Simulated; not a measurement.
# Pb2Sb2O4Cl2, PBE with spin-orbit coupling: a self-consistent calculation at fixed positions

Program: an electronic-structure code (development build), plane waves with its own PAW datasets. The cell matches entry 9010005 of the Crystallography Open Database, at 1.017 times its volume per atom.

## Input

Lengths are in Å, energies in eV and positions fractional. Keys for the starting density, mixing and convergence are left out.

```yaml
crystal:
  lattice:
    - [5.63457, 0.0, 0.0]
    - [2.817285, -6.156998, 0.0]
    - [0.0, 0.0, -5.478697]
  atoms:
    - { symbol: Pb, position: [0.3812, 0.2376, 0.75] }
    - { symbol: Pb, position: [0.6188, 0.7624, 0.25] }
    - { symbol: Sb, position: [0.0795, 0.841, 0.75] }
    - { symbol: Sb, position: [0.9205, 0.159, 0.25] }
    - { symbol: O, position: [0.2183, 0.0, 0.0] }
    - { symbol: O, position: [0.7817, 0.0, 0.5] }
    - { symbol: O, position: [0.7817, 0.0, 0.0] }
    - { symbol: O, position: [0.2183, 0.0, 0.5] }
    - { symbol: Cl, position: [0.7458, 0.5084, 0.75] }
    - { symbol: Cl, position: [0.2542, 0.4916, 0.25] }
kpoints:
  mp_grid: { grid: [4, 3, 4], shift: [0.0, 0.0, 0.0] }
magnetization:
  noncollinear: true
  spin_orbit: true
scf:
  occupations: { method: fermi_dirac, width: 0.0152 }
hamiltonian:
  pseudopotentials: { kind: paw_fr }
  xc: pbe
basis:
  ecutwfc: 420
```

## Result

- Free energy: -41294.8879 eV per cell, -4129.4888 eV per atom (its zero depends on the PAW datasets)
- Energy extrapolated to zero smearing: -41294.8879 eV per cell
- Valence electrons: 96
- k-points at the start of the run: 21
- Spin: spinor wavefunctions, with every site's spin moment under 0.01 μB

Electrons near each atom are the smooth valence density's integral over a sphere (radii in Å: Pb 1.40, Sb 1.40, O 0.95, Cl 1.28). The spheres may overlap, only waves up to 11 Å⁻¹ are summed, and the values aren't ionic charges.

| Atom | Electrons |
|---|---|
| Pb 1 | 11.79 |
| Pb 2 | 11.79 |
| Sb 3 | 13.26 |
| Sb 4 | 13.26 |
| O 5 | 5.70 |
| O 6 | 5.70 |
| O 7 | 5.70 |
| O 8 | 5.70 |
| Cl 9 | 6.18 |
| Cl 10 | 6.18 |

Long-wave Fourier components of the smooth valence density, as its integral over the cell times exp(-iG·r), in electrons:

| h k l | d, Å | Re | Im |
|---|---|---|---|
| 0 1 0 | 6.157 | 26.0 | 0.00 |
| 1 0 0 | 5.124 | 9.15 | 0.00 |
| 1 1 0 | 5.124 | 9.15 | 0.00 |
| 0 1 1 | 4.093 | 0.38 | 0.00 |
| 0 1 -1 | 4.093 | -0.38 | 0.00 |
| 1 0 1 | 3.742 | 13.1 | 0.00 |
| 1 0 -1 | 3.742 | -13.1 | 0.00 |
| 1 1 1 | 3.742 | -13.1 | 0.00 |
| 1 1 -1 | 3.742 | 13.1 | 0.00 |
| 1 -1 0 | 3.318 | 15.7 | 0.00 |
| 1 2 0 | 3.318 | 15.7 | 0.00 |
| 0 2 0 | 3.079 | 2.87 | 0.00 |
| 1 2 1 | 2.838 | -34.2 | 0.00 |
| 1 2 -1 | 2.838 | 34.2 | 0.00 |

This state isn't known to be the ground state.
